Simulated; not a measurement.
# Cd6, r2SCAN: a self-consistent calculation at fixed positions

Program: an electronic-structure code (development build), plane waves with its own PAW datasets. The cell is a known structure type with other elements put in, then strained and with its atoms displaced. It was generated, and needn't be a real material.

## Input

Lengths are in Å, energies in eV and positions fractional. Keys for the starting density, mixing and convergence are left out.

```yaml
crystal:
  lattice:
    - [3.932486, -0.045536, -0.069121]
    - [-2.005679, 3.509285, 0.107309]
    - [-2.191104, 1.442237, 12.264236]
  atoms:
    - { symbol: Cd, position: [0.031981, 0.991709, 0.982864] }
    - { symbol: Cd, position: [0.45305, 0.542079, 0.499428] }
    - { symbol: Cd, position: [0.107752, 0.859333, 0.361497] }
    - { symbol: Cd, position: [0.829164, 0.077335, 0.616853] }
    - { symbol: Cd, position: [0.313239, 0.736806, 0.863552] }
    - { symbol: Cd, position: [0.694687, 0.252856, 0.145753] }
kpoints:
  mp_grid: { grid: [5, 5, 2], shift: [0.5, 0.0, 0.0] }
magnetization:
  spin_polarized: false
scf:
  occupations: { method: fermi_dirac }
  lower_state_search: "off"
hamiltonian:
  pseudopotentials: { kind: paw }
  xc: r2scan
basis:
  ecutwfc: 500
```

## Result

- Free energy: -49606.6781 eV per cell, -8267.7797 eV per atom (its zero depends on the PAW datasets)
- Energy extrapolated to zero smearing: -49606.6354 eV per cell
- Valence electrons: 120
- k-points at the start of the run: 26
- Spin: not polarised

Electrons near each atom are the smooth valence density's integral over a sphere (radii in Å: Cd 1.40). The spheres may overlap, only waves up to 11 Å⁻¹ are summed, and the values aren't ionic charges.

| Atom | Electrons |
|---|---|
| Cd 1 | 18.82 |
| Cd 2 | 18.94 |
| Cd 3 | 18.70 |
| Cd 4 | 18.75 |
| Cd 5 | 18.72 |
| Cd 6 | 18.60 |

Long-wave Fourier components of the smooth valence density, as its integral over the cell times exp(-iG·r), in electrons:

| h k l | d, Å | Re | Im |
|---|---|---|---|
| 0 0 1 | 12.192 | -2.51 | -0.54 |
| 0 0 2 | 6.096 | 27.1 | 4.22 |
| 0 0 3 | 4.064 | -5.77 | 12.1 |
| 1 -1 -1 | 3.457 | 14.5 | -14.2 |
| 0 1 0 | 3.454 | 21.2 | 9.05 |
| 0 1 1 | 3.448 | 2.67 | -2.21 |
| 1 0 0 | 3.374 | 7.94 | -3.20 |
| 1 -1 0 | 3.364 | 0.24 | 5.55 |
| 1 0 -1 | 3.340 | 3.16 | 0.05 |
| 1 -1 -2 | 3.288 | 13.3 | 4.97 |
| 0 1 -1 | 3.212 | 20.7 | -6.87 |
| 0 1 2 | 3.197 | -44.5 | 1.96 |
| 1 0 1 | 3.170 | 14.0 | -5.25 |
| 1 0 -2 | 3.088 | -45.1 | -11.6 |

This state isn't known to be the ground state.
